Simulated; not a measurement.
# F6FeSn, r2SCAN: a self-consistent calculation at fixed positions

Program: an electronic-structure code (development build), plane waves with its own PAW datasets. The cell matches entry 1537432 of the Crystallography Open Database, at 0.968 times its volume per atom.

## Input

Lengths are in Å, energies in eV and positions fractional. Keys for the starting density, mixing and convergence are left out.

```yaml
crystal:
  lattice:
    - [2.60684083, 1.50506227, 4.63757479]
    - [-2.60684083, 1.50506227, 4.63757479]
    - [0.0, -3.01012455, 4.63757479]
  atoms:
    - { symbol: F, position: [0.421, 0.809, 0.019] }
    - { symbol: F, position: [0.019, 0.421, 0.809] }
    - { symbol: F, position: [0.809, 0.019, 0.421] }
    - { symbol: F, position: [0.579, 0.191, 0.981] }
    - { symbol: F, position: [0.981, 0.579, 0.191] }
    - { symbol: F, position: [0.191, 0.981, 0.579] }
    - { symbol: Fe, position: [0.5, 0.5, 0.5] }
    - { symbol: Sn, position: [0.0, 0.0, 0.0] }
kpoints:
  mp_grid: { grid: [4, 4, 4], shift: [0.5, 0.5, 0.5] }
magnetization:
  spin_polarized: false
scf:
  occupations: { method: fermi_dirac }
  lower_state_search: "off"
hamiltonian:
  pseudopotentials: { kind: paw }
  xc: r2scan
basis:
  ecutwfc: 500
```

## Result

- Free energy: -15381.5382 eV per cell, -1922.6923 eV per atom (its zero depends on the PAW datasets)
- Energy extrapolated to zero smearing: -15381.5375 eV per cell
- Valence electrons: 72
- k-points at the start of the run: 12
- Spin: not polarised

Electrons near each atom are the smooth valence density's integral over a sphere (radii in Å: F 0.96, Fe 1.40, Sn 1.40). The spheres may overlap, only waves up to 11 Å⁻¹ are summed, and the values aren't ionic charges.

| Atom | Electrons |
|---|---|
| F 1 | 6.72 |
| F 2 | 6.72 |
| F 3 | 6.72 |
| F 4 | 6.72 |
| F 5 | 6.72 |
| F 6 | 6.72 |
| Fe 7 | 14.51 |
| Sn 8 | 12.76 |

Long-wave Fourier components of the smooth valence density, as its integral over the cell times exp(-iG·r), in electrons:

| h k l | d, Å | Re | Im |
|---|---|---|---|
| 1 1 1 | 4.638 | -2.66 | 0.00 |
| 0 1 0 | 4.295 | 3.01 | 0.00 |
| 1 0 0 | 4.295 | 3.01 | 0.00 |
| 0 0 1 | 4.295 | 3.01 | 0.00 |
| 0 1 1 | 3.787 | 17.7 | 0.00 |
| 1 0 1 | 3.787 | 17.7 | 0.00 |
| 1 1 0 | 3.787 | 17.7 | 0.00 |
| 1 2 1 | 2.755 | 21.7 | 0.00 |
| 1 1 2 | 2.755 | 21.7 | 0.00 |
| 2 1 1 | 2.755 | 21.7 | 0.00 |
| 0 1 -1 | 2.607 | 4.15 | 0.00 |
| 1 0 -1 | 2.607 | 4.15 | 0.00 |
| 1 -1 0 | 2.607 | 4.15 | 0.00 |
| 1 2 2 | 2.369 | -7.81 | 0.00 |

This state isn't known to be the ground state.
